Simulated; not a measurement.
# Li16F15N, r2SCAN: a self-consistent calculation at fixed positions

Program: an electronic-structure code (development build), plane waves with its own PAW datasets. The cell is a crystal's, with a point defect. It was generated, and needn't be a real material.

## Input

Lengths are in Å, energies in eV and positions fractional. Keys for the starting density, mixing and convergence are left out.

```yaml
crystal:
  lattice:
    - [-4.00510104, 4.00510104, 4.00510104]
    - [4.00510104, -4.00510104, 4.00510104]
    - [4.00510104, 4.00510104, -4.00510104]
  atoms:
    - { symbol: Li, position: [0.995474471, 0.995474471, 0.0] }
    - { symbol: Li, position: [0.995474471, 0.25, 0.745474471] }
    - { symbol: Li, position: [0.0, 0.5, 0.5] }
    - { symbol: Li, position: [0.0, 0.75, 0.25] }
    - { symbol: Li, position: [0.25, 0.995474471, 0.745474471] }
    - { symbol: Li, position: [0.25, 0.25, 0.5] }
    - { symbol: Li, position: [0.25, 0.504525529, 0.254525529] }
    - { symbol: Li, position: [0.25, 0.75, 0.0] }
    - { symbol: Li, position: [0.5, 0.0, 0.5] }
    - { symbol: Li, position: [0.504525529, 0.25, 0.254525529] }
    - { symbol: Li, position: [0.504525529, 0.504525529, 0.0] }
    - { symbol: Li, position: [0.5, 0.75, 0.75] }
    - { symbol: Li, position: [0.75, 0.0, 0.25] }
    - { symbol: Li, position: [0.75, 0.25, 0.0] }
    - { symbol: Li, position: [0.75, 0.5, 0.75] }
    - { symbol: Li, position: [0.75, 0.75, 0.5] }
    - { symbol: F, position: [0.5, 0.5, 0.5] }
    - { symbol: F, position: [0.5, 0.75, 0.25] }
    - { symbol: F, position: [0.5, 0.0, 0.0] }
    - { symbol: F, position: [0.5, 0.25, 0.75] }
    - { symbol: F, position: [0.75, 0.5, 0.25] }
    - { symbol: F, position: [0.75, 0.75, 0.0] }
    - { symbol: F, position: [0.75, 0.0, 0.75] }
    - { symbol: F, position: [0.75, 0.25, 0.5] }
    - { symbol: F, position: [0.0, 0.5, 0.0] }
    - { symbol: F, position: [0.0, 0.75, 0.75] }
    - { symbol: F, position: [0.0, 0.0, 0.5] }
    - { symbol: F, position: [0.0, 0.25, 0.25] }
    - { symbol: F, position: [0.25, 0.5, 0.75] }
    - { symbol: F, position: [0.25, 0.75, 0.5] }
    - { symbol: F, position: [0.25, 0.0, 0.25] }
    - { symbol: "N", position: [0.25, 0.25, 0.0], spin: 2.0 }
kpoints:
  mp_grid: { grid: [3, 3, 3], shift: [0.0, 0.0, 0.0] }
magnetization:
  spin_polarized: true
scf:
  occupations: { method: fermi_dirac }
hamiltonian:
  pseudopotentials: { kind: paw }
  xc: r2scan
basis:
  ecutwfc: 500
```

## Result

- Free energy: -15862.1677 eV per cell, -495.6927 eV per atom (its zero depends on the PAW datasets)
- Energy extrapolated to zero smearing: -15862.1673 eV per cell
- Valence electrons: 158
- k-points at the start of the run: 14 (the crystal's symmetry wasn't imposed)
- Spin: collinear
- Total spin moment of the cell: about 2.0 μB

Electrons near each atom are the smooth valence density's integral over a sphere (radii in Å: Li 1.40, F 0.96, N 1.02). The spheres may overlap, only waves up to 11 Å⁻¹ are summed, and the values aren't ionic charges. The spin moments are the program's own, from other spheres that don't overlap.

| Atom | Electrons | Spin moment, μB |
|---|---|---|
| Li 1 | 3.75 | 0.01 |
| Li 2 | 3.75 | 0.01 |
| Li 3 | 3.69 | 0.00 |
| Li 4 | 3.69 | 0.00 |
| Li 5 | 3.75 | 0.01 |
| Li 6 | 3.69 | 0.00 |
| Li 7 | 3.75 | 0.01 |
| Li 8 | 3.68 | 0.00 |
| Li 9 | 3.69 | 0.00 |
| Li 10 | 3.75 | 0.01 |
| Li 11 | 3.75 | 0.01 |
| Li 12 | 3.69 | 0.00 |
| Li 13 | 3.69 | 0.00 |
| Li 14 | 3.69 | 0.00 |
| Li 15 | 3.69 | 0.00 |
| Li 16 | 3.68 | 0.00 |
| F 17 | 6.79 | 0.01 |
| F 18 | 6.79 | 0.00 |
| F 19 | 6.79 | 0.00 |
| F 20 | 6.79 | 0.01 |
| F 21 | 6.79 | 0.01 |
| F 22 | 6.79 | 0.00 |
| F 23 | 6.79 | 0.01 |
| F 24 | 6.79 | 0.00 |
| F 25 | 6.79 | 0.00 |
| F 26 | 6.79 | 0.00 |
| F 27 | 6.79 | 0.01 |
| F 28 | 6.79 | 0.01 |
| F 29 | 6.79 | 0.00 |
| F 30 | 6.79 | 0.00 |
| F 31 | 6.79 | 0.00 |
| N 32 | 4.53 | 1.37 |

Long-wave Fourier components of the smooth valence density, as its integral over the cell times exp(-iG·r), in electrons:

| h k l | d, Å | Re | Im |
|---|---|---|---|
| 0 0 1 | 5.664 | -2.29 | 0.00 |
| 0 1 0 | 5.664 | 0.00 | 2.38 |
| 0 1 -1 | 5.664 | 0.00 | 2.38 |
| 1 0 0 | 5.664 | 0.00 | 2.29 |
| 1 0 -1 | 5.664 | 0.00 | 2.29 |
| 1 -1 0 | 5.664 | -2.38 | 0.00 |
| 1 1 -1 | 4.005 | 2.12 | 0.00 |
| 1 -1 1 | 4.005 | -2.12 | 0.00 |
| 1 -1 -1 | 4.005 | -2.12 | 0.00 |
| 0 1 1 | 3.270 | 0.00 | 2.32 |
| 0 1 -2 | 3.270 | 0.00 | 2.31 |
| 0 2 -1 | 3.270 | 2.55 | 0.00 |
| 1 0 1 | 3.270 | 0.00 | 2.29 |
| 1 0 -2 | 3.270 | 0.00 | 2.29 |

This state isn't known to be the ground state.
